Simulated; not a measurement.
# Se2OsRb, r2SCAN with spin-orbit coupling: a self-consistent calculation at fixed positions

Program: an electronic-structure code (development build), plane waves with its own PAW datasets. The cell is a known structure type with other elements put in, then strained and with its atoms displaced. It was generated, and needn't be a real material.

## Input

Lengths are in Å, energies in eV and positions fractional. Keys for the starting density, mixing and convergence are left out.

```yaml
crystal:
  lattice:
    - [4.055821, 0.065373, 0.019711]
    - [-1.971296, 3.575675, -0.046101]
    - [-0.00017, -2.485348, 7.489923]
  atoms:
    - { symbol: Se, position: [0.22407, 0.451305, 0.695338] }
    - { symbol: Se, position: [0.767363, 0.536445, 0.307641] }
    - { symbol: Os, position: [0.507699, 0.008577, 0.503413], spin: 2, spin_axis: [-0.17328, 0.74313, 0.64632] }
    - { symbol: Rb, position: [0.998818, 0.988784, 0.99892] }
kpoints:
  mp_grid: { grid: [5, 5, 3], shift: [0.5, 0.5, 0.5] }
magnetization:
  noncollinear: true
  spin_orbit: true
scf:
  occupations: { method: fermi_dirac }
hamiltonian:
  pseudopotentials: { kind: paw_fr }
  xc: r2scan
basis:
  ecutwfc: 500
```

## Result

- Free energy: -25597.2371 eV per cell, -6399.3093 eV per atom (its zero depends on the PAW datasets)
- Energy extrapolated to zero smearing: -25597.2028 eV per cell
- Valence electrons: 57
- k-points at the start of the run: 75
- Spin: spinor wavefunctions
- Total spin moment of the cell: about (-0.2, 0.6, 0.6) μB

Electrons near each atom are the smooth valence density's integral over a sphere (radii in Å: Se 1.40, Os 1.40, Rb 1.40). The spheres may overlap, only waves up to 11 Å⁻¹ are summed, and the values aren't ionic charges. The spin moments are the program's own, under a smooth weight round each atom that overlaps its neighbours', so an atom can show some of a neighbour's spin and they needn't add up to the total.

| Atom | Electrons | Spin moment (x, y, z), μB |
|---|---|---|
| Se 1 | 14.99 | 0.00, 0.01, 0.01 |
| Se 2 | 14.98 | 0.00, 0.01, 0.01 |
| Os 3 | 14.29 | -0.11, 0.44, 0.38 |
| Rb 4 | 7.50 | 0.00, 0.00, 0.00 |

Long-wave Fourier components of the smooth valence density, as its integral over the cell times exp(-iG·r), in electrons:

| h k l | d, Å | Re | Im |
|---|---|---|---|
| 0 0 1 | 7.464 | -17.1 | 0.46 |
| 0 0 2 | 3.732 | -2.74 | -0.04 |
| 0 1 -1 | 3.572 | -3.43 | 0.76 |
| 1 0 0 | 3.538 | -2.18 | 0.63 |
| 1 -1 0 | 3.435 | -2.29 | -0.40 |
| 1 0 -1 | 3.414 | -7.99 | -1.11 |
| 0 1 0 | 3.412 | -7.73 | -1.09 |
| 1 -1 1 | 3.347 | -7.98 | 0.05 |
| 0 1 -2 | 3.061 | 33.4 | 1.28 |
| 1 0 1 | 3.016 | 32.5 | -0.24 |
| 1 -1 -1 | 2.935 | 31.8 | -0.08 |
| 1 0 -2 | 2.800 | 6.52 | 0.54 |
| 0 1 1 | 2.781 | 7.39 | 1.27 |
| 1 -1 2 | 2.777 | 6.57 | -0.21 |

This state isn't known to be the ground state.
